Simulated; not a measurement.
# Au4Mg4, PBE: a self-consistent calculation at fixed positions

Program: an electronic-structure code (development build), plane waves with its own PAW datasets. The cell is a slab in vacuum. It was generated, and needn't be a real material.

## Input

Lengths are in Å, energies in eV and positions fractional. Keys for the starting density, mixing and convergence are left out.

```yaml
crystal:
  lattice:
    - [3.360481, 0.0, 0.0]
    - [0.030682, -3.287739, 0.0]
    - [0.0, 0.0, 24.562205]
  atoms:
    - { symbol: Au, position: [0.991253, 0.012616, 0.034204] }
    - { symbol: Au, position: [0.047872, 0.035926, 0.173935] }
    - { symbol: Au, position: [0.063679, 0.058999, 0.310569] }
    - { symbol: Au, position: [0.095114, 0.083251, 0.444807] }
    - { symbol: Mg, position: [0.520181, 0.504425, 0.103019] }
    - { symbol: Mg, position: [0.549103, 0.541368, 0.237238] }
    - { symbol: Mg, position: [0.583664, 0.58376, 0.375654] }
    - { symbol: Mg, position: [0.625301, 0.607509, 0.510972] }
kpoints:
  mp_grid: { grid: [5, 6, 1], shift: [0.5, 0.5, 0.0] }
magnetization:
  spin_polarized: false
scf:
  occupations: { method: fermi_dirac }
  lower_state_search: "off"
hamiltonian:
  pseudopotentials: { kind: paw }
  xc: pbe
basis:
  ecutwfc: 420
```

## Result

- Free energy: -60295.7685 eV per cell, -7536.9711 eV per atom (its zero depends on the PAW datasets)
- Energy extrapolated to zero smearing: -60295.7216 eV per cell
- Valence electrons: 116
- k-points at the start of the run: 15
- Spin: not polarised

Electrons near each atom are the smooth valence density's integral over a sphere (radii in Å: Au 1.40, Mg 1.40). The spheres may overlap, only waves up to 11 Å⁻¹ are summed, and the values aren't ionic charges.

| Atom | Electrons |
|---|---|
| Au 1 | 17.69 |
| Au 2 | 17.85 |
| Au 3 | 17.82 |
| Au 4 | 17.83 |
| Mg 5 | 8.92 |
| Mg 6 | 8.98 |
| Mg 7 | 9.00 |
| Mg 8 | 8.84 |

Long-wave Fourier components of the smooth valence density, as its integral over the cell times exp(-iG·r), in electrons:

| h k l | d, Å | Re | Im |
|---|---|---|---|
| 0 0 1 | 24.562 | -5.86 | -66.8 |
| 0 0 2 | 12.281 | 9.70 | -0.70 |
| 0 0 3 | 8.187 | -4.47 | -20.6 |
| 0 0 4 | 6.141 | 9.79 | -1.25 |
| 0 0 5 | 4.912 | -1.15 | -11.1 |
| 0 0 6 | 4.094 | 14.6 | -3.72 |
| 0 0 7 | 3.509 | 2.15 | -23.9 |
| 1 0 0 | 3.360 | 21.5 | -3.18 |
| 1 0 1 | 3.329 | 1.84 | -11.7 |
| 1 0 -1 | 3.329 | 12.2 | 13.1 |
| 0 1 0 | 3.288 | 21.1 | -4.38 |
| 0 1 1 | 3.259 | 2.22 | -14.0 |
| 0 1 -1 | 3.259 | 11.7 | 11.0 |
| 1 0 2 | 3.241 | 7.19 | 6.07 |

This state isn't known to be the ground state.
